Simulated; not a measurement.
# As2K6, r2SCAN: a self-consistent calculation at fixed positions

Program: an electronic-structure code (development build), plane waves with its own PAW datasets. The cell is a known structure type with other elements put in, at an estimated volume. It was generated, and needn't be a real material.

## Input

Lengths are in Å, energies in eV and positions fractional. Keys for the starting density, mixing and convergence are left out.

```yaml
crystal:
  lattice:
    - [2.849371, 4.935254, 0.0]
    - [-2.849371, 4.935254, 0.0]
    - [0.0, 0.0, 10.06367]
  atoms:
    - { symbol: As, position: [0.3333, 0.3334, 0.25] }
    - { symbol: As, position: [0.6666, 0.6667, 0.75] }
    - { symbol: K, position: [0.3333, 0.3334, 0.5833] }
    - { symbol: K, position: [0.6666, 0.6667, 0.0833] }
    - { symbol: K, position: [0.3333, 0.3334, 0.9167] }
    - { symbol: K, position: [0.6667, 0.6667, 0.4167] }
    - { symbol: K, position: [0.0, 0.0, 0.25] }
    - { symbol: K, position: [0.0, 0.0, 0.75] }
kpoints:
  mp_grid: { grid: [4, 4, 2], shift: [0.0, 0.0, 0.0] }
magnetization:
  spin_polarized: false
scf:
  occupations: { method: fermi_dirac }
  lower_state_search: "off"
hamiltonian:
  pseudopotentials: { kind: paw }
  xc: r2scan
basis:
  ecutwfc: 500
```

## Result

- Free energy: -18987.7039 eV per cell, -2373.4630 eV per atom (its zero depends on the PAW datasets)
- Energy extrapolated to zero smearing: -18987.6969 eV per cell
- Valence electrons: 84
- k-points at the start of the run: 20
- Spin: not polarised

Electrons near each atom are the smooth valence density's integral over a sphere (radii in Å: As 1.40, K 1.40). The spheres may overlap, only waves up to 11 Å⁻¹ are summed, and the values aren't ionic charges.

| Atom | Electrons |
|---|---|
| As 1 | 13.96 |
| As 2 | 13.96 |
| K 3 | 7.85 |
| K 4 | 7.85 |
| K 5 | 7.85 |
| K 6 | 7.85 |
| K 7 | 7.87 |
| K 8 | 7.87 |

Long-wave Fourier components of the smooth valence density, as its integral over the cell times exp(-iG·r), in electrons:

| h k l | d, Å | Re | Im |
|---|---|---|---|
| 0 0 2 | 5.032 | -26.6 | 0.00 |
| 0 1 0 | 4.935 | -13.2 | 0.01 |
| 1 0 0 | 4.935 | -13.2 | -0.01 |
| 1 1 0 | 4.935 | -13.2 | 0.00 |
| 0 1 1 | 4.431 | -10.5 | 0.00 |
| 0 1 -1 | 4.431 | 10.5 | 0.00 |
| 1 0 1 | 4.431 | -10.5 | -0.01 |
| 1 0 -1 | 4.431 | 10.5 | 0.00 |
| 1 1 1 | 4.431 | 10.5 | 0.00 |
| 1 1 -1 | 4.431 | -10.5 | 0.00 |
| 0 1 2 | 3.523 | -6.13 | 0.00 |
| 0 1 -2 | 3.523 | -6.13 | 0.00 |
| 1 0 2 | 3.523 | -6.13 | 0.01 |
| 1 0 -2 | 3.523 | -6.12 | 0.00 |

This state isn't known to be the ground state.
